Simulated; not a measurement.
# ScGa, PBE0 with spin-orbit coupling: a self-consistent calculation at fixed positions

Program: an electronic-structure code (development build), plane waves with its own PAW datasets. The cell is a known structure type with other elements put in, then strained and with its atoms displaced. It was generated, and needn't be a real material.

## Input

Lengths are in Å, energies in eV and positions fractional. Keys for the starting density, mixing and convergence are left out.

```yaml
crystal:
  lattice:
    - [3.245385, -0.01072, 0.018307]
    - [-0.01072, 3.221477, -0.03086]
    - [0.018307, -0.03086, 3.260117]
  atoms:
    - { symbol: Sc, position: [0.513738, 0.558521, 0.482931] }
    - { symbol: Ga, position: [0.959837, 0.071992, 0.048164] }
kpoints:
  mp_grid: { grid: [3, 3, 3], shift: [0, 0, 0] }
magnetization:
  noncollinear: true
  spin_orbit: true
scf:
  occupations: { method: fermi_dirac }
hamiltonian:
  pseudopotentials: { kind: paw_fr }
  xc: pbe0
basis:
  ecutwfc: 420
```

## Result

The hybrid ran on the mesh above. Its free energy and density were then corrected to a 6×6×6 mesh, by adding the change that a PBE run showed between the two meshes.

- Free energy: -5919.9122 eV per cell, -2959.9561 eV per atom (its zero depends on the PAW datasets)
- Valence electrons: 24
- k-points at the start of the run: 14
- Spin: spinor wavefunctions, with every site's spin moment under 0.01 μB

Electrons near each atom are the smooth valence density's integral over a sphere (radii in Å: Sc 1.40, Ga 1.40). The spheres may overlap, only waves up to 11 Å⁻¹ are summed, and the values aren't ionic charges.

| Atom | Electrons |
|---|---|
| Sc 1 | 9.73 |
| Ga 2 | 12.24 |

Long-wave Fourier components of the smooth valence density, as its integral over the cell times exp(-iG·r), in electrons:

| h k l | d, Å | Re | Im |
|---|---|---|---|
| 0 0 1 | 3.260 | 2.37 | -3.62 |
| 1 0 0 | 3.245 | 2.50 | 3.00 |
| 0 1 0 | 3.221 | 2.27 | -1.75 |
| 0 1 -1 | 2.313 | 11.9 | -3.34 |
| 1 0 1 | 2.313 | 12.5 | -0.29 |
| 1 -1 0 | 2.293 | 10.4 | 6.31 |
| 1 0 -1 | 2.287 | 11.2 | 3.14 |
| 1 1 0 | 2.279 | 11.7 | -3.59 |
| 0 1 1 | 2.270 | 10.1 | -6.44 |
| 1 -1 1 | 1.895 | 2.55 | 1.14 |
| 1 1 -1 | 1.873 | 3.30 | 2.66 |
| 1 1 1 | 1.863 | 2.20 | -1.87 |
| 1 -1 -1 | 1.857 | -0.19 | 4.82 |
| 0 0 2 | 1.630 | 7.68 | -2.69 |

This state isn't known to be the ground state.
